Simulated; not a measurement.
# C2H2, a composed functional: a self-consistent calculation at fixed positions

Program: an electronic-structure code (development build), plane waves with its own PAW datasets. The system is an isolated atom, molecule or cluster in a periodic box.

## Input

Lengths are in Å, energies in eV and positions fractional. Keys for the starting density, mixing and convergence are left out.

```yaml
crystal:
  lattice:
    - [10.431878, 0.0, 0.0]
    - [0.0, 12.987425, 0.0]
    - [0.0, 0.0, 12.388628]
  atoms:
    - { symbol: C, position: [0.493297292, 0.538060472, 0.527000809] }
    - { symbol: C, position: [0.503101759, 0.465318857, 0.476872528] }
    - { symbol: H, position: [0.506702708, 0.603769234, 0.584617682] }
    - { symbol: H, position: [0.494992776, 0.396230766, 0.415382318] }
kpoints:
  mp_grid: { grid: [1, 1, 1], shift: [0, 0, 0] }
magnetization:
  spin_polarized: false
scf:
  occupations: { method: fixed }
hamiltonian:
  pseudopotentials: { kind: paw }
  xc: { exchange: pbesol, correlation: pbesol, exx: { coeff: 0.403 } }
basis:
  ecutwfc: 420
```

## Result

- Free energy: -526.1617 eV per cell, -131.5404 eV per atom (its zero depends on the PAW datasets)
- Valence electrons: 10
- k-points at the start of the run: 1
- Spin: not polarised

Electrons near each atom are the smooth valence density's integral over a sphere (radii in Å: C 1.06, H 0.66). The spheres may overlap, only waves up to 11 Å⁻¹ are summed, and the values aren't ionic charges.

| Atom | Electrons |
|---|---|
| C 1 | 4.65 |
| C 2 | 4.60 |
| H 3 | 0.79 |
| H 4 | 0.72 |

Long-wave Fourier components of the smooth valence density, as its integral over the cell times exp(-iG·r), in electrons:

| h k l | d, Å | Re | Im |
|---|---|---|---|
| 0 1 0 | 12.987 | -9.18 | 0.09 |
| 0 0 1 | 12.389 | -9.35 | 0.10 |
| 1 0 0 | 10.432 | -9.51 | -0.08 |
| 0 1 1 | 8.964 | 7.89 | -0.17 |
| 0 1 -1 | 8.964 | 9.32 | 0.01 |
| 1 1 0 | 8.133 | 8.74 | 0.00 |
| 1 -1 0 | 8.133 | 8.70 | 0.16 |
| 1 0 1 | 7.980 | 8.91 | -0.02 |
| 1 0 -1 | 7.980 | 8.88 | 0.17 |
| 1 1 1 | 6.799 | -7.54 | 0.09 |
| 1 1 -1 | 6.799 | -8.88 | -0.09 |
| 1 -1 1 | 6.799 | -8.86 | -0.07 |
| 1 -1 -1 | 6.799 | -7.46 | -0.23 |
| 0 2 0 | 6.494 | 7.05 | -0.14 |

This state isn't known to be the ground state.
